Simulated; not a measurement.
# TeCsI2Ag2Cl2, a composed functional: a self-consistent calculation at fixed positions

Program: an electronic-structure code (development build), plane waves with its own PAW datasets. The cell is a crystal's, with a point defect. It was generated, and needn't be a real material.

## Input

Lengths are in Å, energies in eV and positions fractional. Keys for the starting density, mixing and convergence are left out.

```yaml
crystal:
  lattice:
    - [4.573296, 0.037823, 0.06753]
    - [2.225342, -7.51499, 0.109769]
    - [-0.106768, 0.074138, -7.335127]
  atoms:
    - { symbol: Te, position: [0.399575, 0.196541, 0.257868] }
    - { symbol: Cs, position: [0.596075, 0.785694, 0.739773] }
    - { symbol: I, position: [0.304788, 0.409791, 0.746249] }
    - { symbol: I, position: [0.725199, 0.597154, 0.244443] }
    - { symbol: Ag, position: [0.877648, 0.226831, 0.753036] }
    - { symbol: Ag, position: [0.114451, 0.772441, 0.241259] }
    - { symbol: Cl, position: [0.003725, 0.994266, 0.517737] }
    - { symbol: Cl, position: [0.994902, 0.986684, 0.991087] }
kpoints:
  mp_grid: { grid: [3, 1, 2], shift: [0, 0, 0] }
magnetization:
  spin_polarized: false
scf:
  occupations: { method: fermi_dirac, width: 0.0293 }
hamiltonian:
  pseudopotentials: { kind: paw }
  xc:
    exchange: hjs_pbesol
    correlation: pbesol
    exx: { coeff: 0.244, omega: 0.289 }
total_charge: 1
basis:
  ecutwfc: 420
```

## Result

The hybrid ran on the mesh above. Its free energy and density were then corrected to a 4×3×3 mesh, by adding the change that a PBEsol run showed between the two meshes.

- Free energy: -44683.7762 eV per cell, -5585.4720 eV per atom (its zero depends on the PAW datasets)
- Valence electrons: 110
- k-points at the start of the run: 4
- Spin: not polarised

Electrons near each atom are the smooth valence density's integral over a sphere (radii in Å: Te 1.40, Cs 1.40, I 1.40, Ag 1.40, Cl 1.28). The spheres may overlap, only waves up to 11 Å⁻¹ are summed, and the values aren't ionic charges.

| Atom | Electrons |
|---|---|
| Te 1 | 13.55 |
| Cs 2 | 6.68 |
| I 3 | 15.05 |
| I 4 | 15.03 |
| Ag 5 | 18.09 |
| Ag 6 | 18.08 |
| Cl 7 | 6.19 |
| Cl 8 | 6.18 |

Long-wave Fourier components of the smooth valence density, as its integral over the cell times exp(-iG·r), in electrons:

| h k l | d, Å | Re | Im |
|---|---|---|---|
| 0 1 0 | 7.532 | -1.73 | -5.05 |
| 0 0 1 | 7.332 | 0.33 | -5.81 |
| 0 1 -1 | 5.309 | -30.2 | 3.76 |
| 0 1 1 | 5.200 | 29.6 | -0.71 |
| 1 0 0 | 4.395 | 12.6 | -2.88 |
| 1 1 0 | 4.354 | 11.8 | 5.60 |
| 1 0 -1 | 3.807 | 7.00 | -2.57 |
| 1 1 -1 | 3.801 | -3.71 | -9.69 |
| 0 2 0 | 3.766 | -22.0 | -4.31 |
| 1 0 1 | 3.733 | -3.97 | 4.11 |
| 1 1 1 | 3.689 | 6.34 | 9.69 |
| 0 0 2 | 3.666 | -57.8 | -2.36 |
| 1 -1 0 | 3.409 | 13.5 | -8.24 |
| 0 2 -1 | 3.378 | 20.3 | -5.93 |

This state isn't known to be the ground state.
